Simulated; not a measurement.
# B2Fe2Ho, PBE: a self-consistent calculation at fixed positions

Program: an electronic-structure code (development build), plane waves with its own PAW datasets. The cell is strained, with displaced atoms. It was generated, and needn't be a real material.

## Input

Lengths are in Å, energies in eV and positions fractional. Keys for the starting density, mixing and convergence are left out.

```yaml
crystal:
  lattice:
    - [0.020016, 3.553664, 0.052848]
    - [3.456216, 0.020016, 0.037803]
    - [1.687607, 1.716229, -4.77102]
  atoms:
    - { symbol: B, position: [0.39504, 0.388136, 0.235011] }
    - { symbol: B, position: [0.59775, 0.605569, 0.75652] }
    - { symbol: Fe, position: [0.762774, 0.211527, 0.486417] }
    - { symbol: Fe, position: [0.254408, 0.768284, 0.490544] }
    - { symbol: Ho, position: [0.016091, 0.015464, 0.025131] }
kpoints:
  mp_grid: { grid: [5, 6, 4], shift: [0.5, 0.5, 0.0] }
magnetization:
  spin_polarized: false
scf:
  occupations: { method: fermi_dirac }
  lower_state_search: "off"
hamiltonian:
  pseudopotentials: { kind: paw }
  xc: pbe
basis:
  ecutwfc: 420
```

## Result

- Free energy: -20590.8209 eV per cell, -4118.1642 eV per atom (its zero depends on the PAW datasets)
- Energy extrapolated to zero smearing: -20590.4484 eV per cell
- Valence electrons: 59
- k-points at the start of the run: 60
- Spin: not polarised

Electrons near each atom are the smooth valence density's integral over a sphere (radii in Å: B 1.15, Fe 1.40, Ho 1.40). The spheres may overlap, only waves up to 11 Å⁻¹ are summed, and the values aren't ionic charges.

| Atom | Electrons |
|---|---|
| B 1 | 2.92 |
| B 2 | 2.79 |
| Fe 3 | 16.32 |
| Fe 4 | 16.32 |
| Ho 5 | 19.17 |

Long-wave Fourier components of the smooth valence density, as its integral over the cell times exp(-iG·r), in electrons:

| h k l | d, Å | Re | Im |
|---|---|---|---|
| 0 0 1 | 4.814 | -10.4 | -4.75 |
| 1 0 0 | 3.365 | 12.6 | -1.60 |
| 1 0 1 | 3.301 | 11.6 | -3.83 |
| 0 1 0 | 3.275 | 16.2 | -1.20 |
| 0 1 1 | 3.231 | 7.20 | -4.33 |
| 1 1 1 | 2.491 | -7.03 | -5.60 |
| 1 -1 0 | 2.463 | -6.03 | 2.29 |
| 1 0 -1 | 2.417 | 11.6 | 0.72 |
| 0 0 2 | 2.407 | 28.4 | -0.77 |
| 0 1 -1 | 2.377 | 8.99 | 0.68 |
| 1 0 2 | 2.347 | 11.3 | -4.38 |
| 0 1 2 | 2.327 | 15.0 | -3.51 |
| 1 1 0 | 2.245 | 29.1 | -1.88 |
| 1 -1 -1 | 2.198 | 27.9 | -1.78 |

This state isn't known to be the ground state.
